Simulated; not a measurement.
# H2Fe2O8, a composed functional: a self-consistent calculation at fixed positions

Program: an electronic-structure code (development build), plane waves with its own PAW datasets. The cell is a known structure type with other elements put in, at an estimated volume. It was generated, and needn't be a real material.

## Input

Lengths are in Å, energies in eV and positions fractional. Keys for the starting density, mixing and convergence are left out.

```yaml
crystal:
  lattice:
    - [4.506074, 0.0, 0.0]
    - [0.0, 5.422836, 0.0]
    - [-0.006579, 0.0, 4.709904]
  atoms:
    - { symbol: H, position: [0.0, 0.1808, 0.25] }
    - { symbol: H, position: [0.0, 0.8192, 0.75] }
    - { symbol: Fe, position: [0.5, 0.3215, 0.75] }
    - { symbol: Fe, position: [0.5, 0.6785, 0.25] }
    - { symbol: O, position: [0.2167, 0.1017, 0.5833] }
    - { symbol: O, position: [0.7833, 0.1017, 0.9167] }
    - { symbol: O, position: [0.7833, 0.8983, 0.4167] }
    - { symbol: O, position: [0.2167, 0.8983, 0.0833] }
    - { symbol: O, position: [0.2583, 0.39, 0.09] }
    - { symbol: O, position: [0.7417, 0.39, 0.41] }
    - { symbol: O, position: [0.7417, 0.61, 0.91] }
    - { symbol: O, position: [0.2583, 0.61, 0.59] }
kpoints:
  mp_grid: { grid: [4, 4, 4], shift: [0.0, 0.5, 0.5] }
magnetization:
  spin_polarized: false
scf:
  occupations: { method: fermi_dirac }
  lower_state_search: "off"
hamiltonian:
  pseudopotentials: { kind: paw }
  xc: { exchange: { rpw86: 0.7, slater: 0.3 }, correlation: pbesol }
total_charge: 1
basis:
  ecutwfc: 420
```

## Result

- Free energy: -13500.1621 eV per cell, -1125.0135 eV per atom (its zero depends on the PAW datasets)
- Energy extrapolated to zero smearing: -13499.9685 eV per cell
- Valence electrons: 81
- k-points at the start of the run: 16
- Spin: not polarised

Electrons near each atom are the smooth valence density's integral over a sphere (radii in Å: H 0.66, Fe 1.40, O 0.95). The spheres may overlap, only waves up to 11 Å⁻¹ are summed, and the values aren't ionic charges.

| Atom | Electrons |
|---|---|
| H 1 | 0.31 |
| H 2 | 0.31 |
| Fe 3 | 16.12 |
| Fe 4 | 16.12 |
| O 5 | 5.23 |
| O 6 | 5.23 |
| O 7 | 5.23 |
| O 8 | 5.23 |
| O 9 | 5.33 |
| O 10 | 5.33 |
| O 11 | 5.33 |
| O 12 | 5.33 |

Long-wave Fourier components of the smooth valence density, as its integral over the cell times exp(-iG·r), in electrons:

| h k l | d, Å | Re | Im |
|---|---|---|---|
| 0 1 0 | 5.423 | -10.9 | 0.00 |
| 1 0 0 | 4.506 | -22.0 | 0.00 |
| 0 1 1 | 3.556 | 20.1 | 0.00 |
| 0 1 -1 | 3.556 | -20.1 | 0.00 |
| 1 1 0 | 3.466 | 14.6 | 0.00 |
| 1 -1 0 | 3.466 | 14.6 | 0.00 |
| 1 1 -1 | 2.793 | 18.1 | 0.00 |
| 1 -1 -1 | 2.793 | -18.1 | 0.00 |
| 1 1 1 | 2.790 | -19.2 | 0.00 |
| 1 -1 1 | 2.790 | 19.2 | 0.00 |
| 0 2 0 | 2.711 | -6.04 | 0.00 |
| 0 0 2 | 2.355 | -6.65 | 0.00 |
| 0 2 1 | 2.350 | -1.33 | 0.00 |
| 0 2 -1 | 2.350 | 1.33 | 0.00 |

This state isn't known to be the ground state.
